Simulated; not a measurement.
# Cr2Cl4, BLYP: a self-consistent calculation at fixed positions

Program: an electronic-structure code (development build), plane waves with its own PAW datasets. The cell is a known structure type with other elements put in, at an estimated volume. It was generated, and needn't be a real material.

## Input

Lengths are in Å, energies in eV and positions fractional. Keys for the starting density, mixing and convergence are left out.

```yaml
crystal:
  lattice:
    - [3.66939121, 0.0, 0.0]
    - [0.0, 3.66939121, 0.0]
    - [0.0, 0.0, 10.58173028]
  atoms:
    - { symbol: Cr, position: [0.0, 0.0, 0.0] }
    - { symbol: Cr, position: [0.5, 0.5, 0.5] }
    - { symbol: Cl, position: [0.0, 0.5, 0.125] }
    - { symbol: Cl, position: [0.0, 0.5, 0.625] }
    - { symbol: Cl, position: [0.5, 0.0, 0.375] }
    - { symbol: Cl, position: [0.5, 0.0, 0.875] }
kpoints:
  mp_grid: { grid: [5, 5, 2], shift: [0.5, 0.5, 0.5] }
magnetization:
  spin_polarized: false
scf:
  occupations: { method: gaussian, width: 0.0246 }
  lower_state_search: "off"
hamiltonian:
  pseudopotentials: { kind: paw }
  xc: blyp
basis:
  ecutwfc: 420
```

## Result

- Free energy: -11110.0681 eV per cell, -1851.6780 eV per atom (its zero depends on the PAW datasets)
- Energy extrapolated to zero smearing: -11110.0663 eV per cell
- Valence electrons: 56
- k-points at the start of the run: 6
- Spin: not polarised

Electrons near each atom are the smooth valence density's integral over a sphere (radii in Å: Cr 1.40, Cl 1.28). The spheres may overlap, only waves up to 11 Å⁻¹ are summed, and the values aren't ionic charges.

| Atom | Electrons |
|---|---|
| Cr 1 | 13.49 |
| Cr 2 | 13.49 |
| Cl 3 | 6.30 |
| Cl 4 | 6.30 |
| Cl 5 | 6.30 |
| Cl 6 | 6.30 |

Long-wave Fourier components of the smooth valence density, as the integral over the cell of the density times exp(-iG·r), in electrons:

| h k l | d, Å | Re | Im |
|---|---|---|---|
| 0 0 2 | 5.291 | 24.0 | 0.00 |
| 0 1 1 | 3.467 | 20.3 | 0.00 |
| 0 1 -1 | 3.467 | 20.3 | 0.00 |
| 1 0 1 | 3.467 | 20.3 | 0.00 |
| 1 0 -1 | 3.467 | 20.3 | 0.00 |
| 0 1 2 | 3.015 | 0.00 | 14.2 |
| 0 1 -2 | 3.015 | 0.00 | -14.2 |
| 1 0 2 | 3.015 | 0.00 | -14.2 |
| 1 0 -2 | 3.015 | 0.00 | 14.2 |
| 0 0 4 | 2.645 | 5.80 | 0.00 |
| 1 1 0 | 2.595 | 6.13 | 0.00 |
| 1 -1 0 | 2.595 | 6.13 | 0.00 |
| 0 1 3 | 2.543 | 16.7 | 0.00 |
| 0 1 -3 | 2.543 | 16.7 | 0.00 |

This state isn't known to be the ground state. Spin polarisation was switched off, and a magnetic state may lie much lower.
